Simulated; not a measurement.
# Mg2Tb2, r2SCAN: a self-consistent calculation at fixed positions

Program: an electronic-structure code (development build), plane waves with its own PAW datasets. The cell matches entry 1538189 of the Crystallography Open Database, at 1.000 times its volume per atom.

## Input

Lengths are in Å, energies in eV and positions fractional. Keys for the starting density, mixing and convergence are left out.

```yaml
crystal:
  lattice:
    - [3.79546921, 3.79546921, 0.0]
    - [3.79546921, -3.79546921, 0.0]
    - [0.0, 0.0, 3.79546921]
  atoms:
    - { symbol: Mg, position: [0.0, 0.0, 0.0] }
    - { symbol: Mg, position: [0.5, 0.5, 0.0] }
    - { symbol: Tb, position: [0.0, 0.5, 0.5], spin: 6.0 }
    - { symbol: Tb, position: [0.5, 0.0, 0.5], spin: 6.0 }
kpoints:
  mp_grid: { grid: [4, 4, 5], shift: [0.0, 0.0, 0.5] }
magnetization:
  spin_polarized: true
scf:
  occupations: { method: fermi_dirac }
hamiltonian:
  pseudopotentials: { kind: paw }
  xc: r2scan
basis:
  ecutwfc: 500
```

## Result

- Free energy: -23767.0871 eV per cell, -5941.7718 eV per atom (its zero depends on the PAW datasets)
- Energy extrapolated to zero smearing: -23767.0174 eV per cell
- Valence electrons: 58
- k-points at the start of the run: 18
- Spin: collinear
- Total spin moment of the cell: about 13.6 μB

Electrons near each atom are the smooth valence density's integral over a sphere (radii in Å: Mg 1.40, Tb 1.40). The spheres may overlap, only waves up to 11 Å⁻¹ are summed, and the values aren't ionic charges. The spin moments are the program's own, from other spheres that don't overlap.

| Atom | Electrons | Spin moment, μB |
|---|---|---|
| Mg 1 | 8.96 | 0.04 |
| Mg 2 | 8.96 | 0.04 |
| Tb 3 | 16.68 | 6.30 |
| Tb 4 | 16.68 | 6.30 |

Long-wave Fourier components of the smooth valence density, as its integral over the cell times exp(-iG·r), in electrons:

| h k l | d, Å | Re | Im |
|---|---|---|---|
| 0 0 1 | 3.796 | -11.1 | 0.00 |
| 1 1 0 | 3.796 | -11.1 | 0.00 |
| 1 -1 0 | 3.796 | -11.1 | 0.00 |
| 0 2 0 | 2.684 | 34.3 | 0.00 |
| 1 1 1 | 2.684 | 34.3 | 0.00 |
| 1 1 -1 | 2.684 | 34.3 | 0.00 |
| 1 -1 1 | 2.684 | 34.3 | 0.00 |
| 1 -1 -1 | 2.684 | 34.3 | 0.00 |
| 2 0 0 | 2.684 | 34.3 | 0.00 |
| 0 2 1 | 2.191 | -5.13 | 0.00 |
| 0 2 -1 | 2.191 | -5.13 | 0.00 |
| 2 0 1 | 2.191 | -5.13 | 0.00 |
| 2 0 -1 | 2.191 | -5.13 | 0.00 |
| 0 0 2 | 1.898 | 25.4 | 0.00 |

This state isn't known to be the ground state. An open f shell has many self-consistent states, and a run often ends in a higher one.
